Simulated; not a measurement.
# Co8Rh8As8, a composed functional: a self-consistent calculation at fixed positions

Program: an electronic-structure code (development build), plane waves with its own PAW datasets. The cell is disordered. It was generated, and needn't be a real material.

## Input

Lengths are in Å, energies in eV and positions fractional. Keys for the starting density, mixing and convergence are left out.

```yaml
crystal:
  lattice:
    - [7.820216, 0.196801, -0.357312]
    - [0.213864, 6.284169, -0.07511]
    - [0.743097, -0.240755, 6.768531]
  atoms:
    - { symbol: Co, position: [0.43183, 0.076867, 0.562471] }
    - { symbol: Co, position: [0.81512, 0.021139, 0.632385] }
    - { symbol: Co, position: [0.990508, 0.058838, 0.137748] }
    - { symbol: Co, position: [0.72772, 0.861267, 0.336008] }
    - { symbol: Co, position: [0.845552, 0.592361, 0.709357] }
    - { symbol: Co, position: [0.497545, 0.642485, 0.273421] }
    - { symbol: Co, position: [0.336713, 0.145306, 0.902008] }
    - { symbol: Co, position: [0.266084, 0.776335, 0.503678] }
    - { symbol: Rh, position: [0.716271, 0.02365, 0.981617] }
    - { symbol: Rh, position: [0.953588, 0.310587, 0.461939] }
    - { symbol: Rh, position: [0.670914, 0.432654, 0.004583] }
    - { symbol: Rh, position: [0.356733, 0.536793, 0.94936] }
    - { symbol: Rh, position: [0.907243, 0.691339, 0.0542] }
    - { symbol: Rh, position: [0.657679, 0.25158, 0.337853] }
    - { symbol: Rh, position: [0.139994, 0.858038, 0.839804] }
    - { symbol: Rh, position: [0.447165, 0.463475, 0.586319] }
    - { symbol: As, position: [0.593311, 0.784935, 0.654848] }
    - { symbol: As, position: [0.207555, 0.099526, 0.355411] }
    - { symbol: As, position: [0.253616, 0.444641, 0.281013] }
    - { symbol: As, position: [0.087324, 0.363765, 0.994297] }
    - { symbol: As, position: [0.198448, 0.785197, 0.177561] }
    - { symbol: As, position: [0.989473, 0.682467, 0.398496] }
    - { symbol: As, position: [0.465911, 0.00125, 0.200904] }
    - { symbol: As, position: [0.139911, 0.497453, 0.679162] }
kpoints:
  mp_grid: { grid: [3, 3, 3], shift: [0.0, 0.0, 0.0] }
magnetization:
  spin_polarized: false
scf:
  occupations: { method: tetrahedron }
  lower_state_search: "off"
hamiltonian:
  pseudopotentials: { kind: paw }
  xc:
    exchange: { pbe: { weight: 1.0, kappa: 1.029, mu: 0.2664 } }
    correlation: lda
basis:
  ecutwfc: 420
```

## Result

- Free energy: -132668.9468 eV per cell, -5527.8728 eV per atom (its zero depends on the PAW datasets)
- Valence electrons: 392
- k-points at the start of the run: 14
- Spin: not polarised

Electrons near each atom are the smooth valence density's integral over a sphere (radii in Å: Co 1.39, Rh 1.40, As 1.40). The spheres may overlap, only waves up to 11 Å⁻¹ are summed, and the values aren't ionic charges.

| Atom | Electrons |
|---|---|
| Co 1 | 17.08 |
| Co 2 | 16.66 |
| Co 3 | 17.16 |
| Co 4 | 17.09 |
| Co 5 | 16.96 |
| Co 6 | 17.17 |
| Co 7 | 16.75 |
| Co 8 | 17.46 |
| Rh 9 | 16.45 |
| Rh 10 | 16.66 |
| Rh 11 | 16.29 |
| Rh 12 | 16.75 |
| Rh 13 | 16.72 |
| Rh 14 | 16.46 |
| Rh 15 | 16.52 |
| Rh 16 | 16.64 |
| As 17 | 14.42 |
| As 18 | 15.08 |
| As 19 | 14.89 |
| As 20 | 14.62 |
| As 21 | 15.25 |
| As 22 | 14.75 |
| As 23 | 14.81 |
| As 24 | 14.76 |

Long-wave Fourier components of the smooth valence density, as its integral over the cell times exp(-iG·r), in electrons:

| h k l | d, Å | Re | Im |
|---|---|---|---|
| 1 0 0 | 7.800 | -0.04 | -18.6 |
| 0 0 1 | 6.792 | -12.5 | -26.9 |
| 0 1 0 | 6.270 | 3.32 | 24.7 |
| 1 0 1 | 5.297 | 11.4 | 1.27 |
| 1 1 0 | 5.043 | -7.26 | 25.1 |
| 1 0 -1 | 4.964 | 16.9 | -4.08 |
| 1 -1 0 | 4.744 | -4.77 | 7.45 |
| 0 1 -1 | 4.720 | -1.88 | 7.78 |
| 0 1 1 | 4.502 | -3.90 | -24.5 |
| 1 1 1 | 4.057 | 0.97 | -13.3 |
| 1 1 -1 | 4.041 | 15.7 | 25.2 |
| 1 -1 1 | 4.035 | 29.2 | -16.1 |
| 2 0 0 | 3.900 | -15.7 | 8.15 |
| 1 -1 -1 | 3.758 | 9.12 | -13.0 |

This state isn't known to be the ground state.
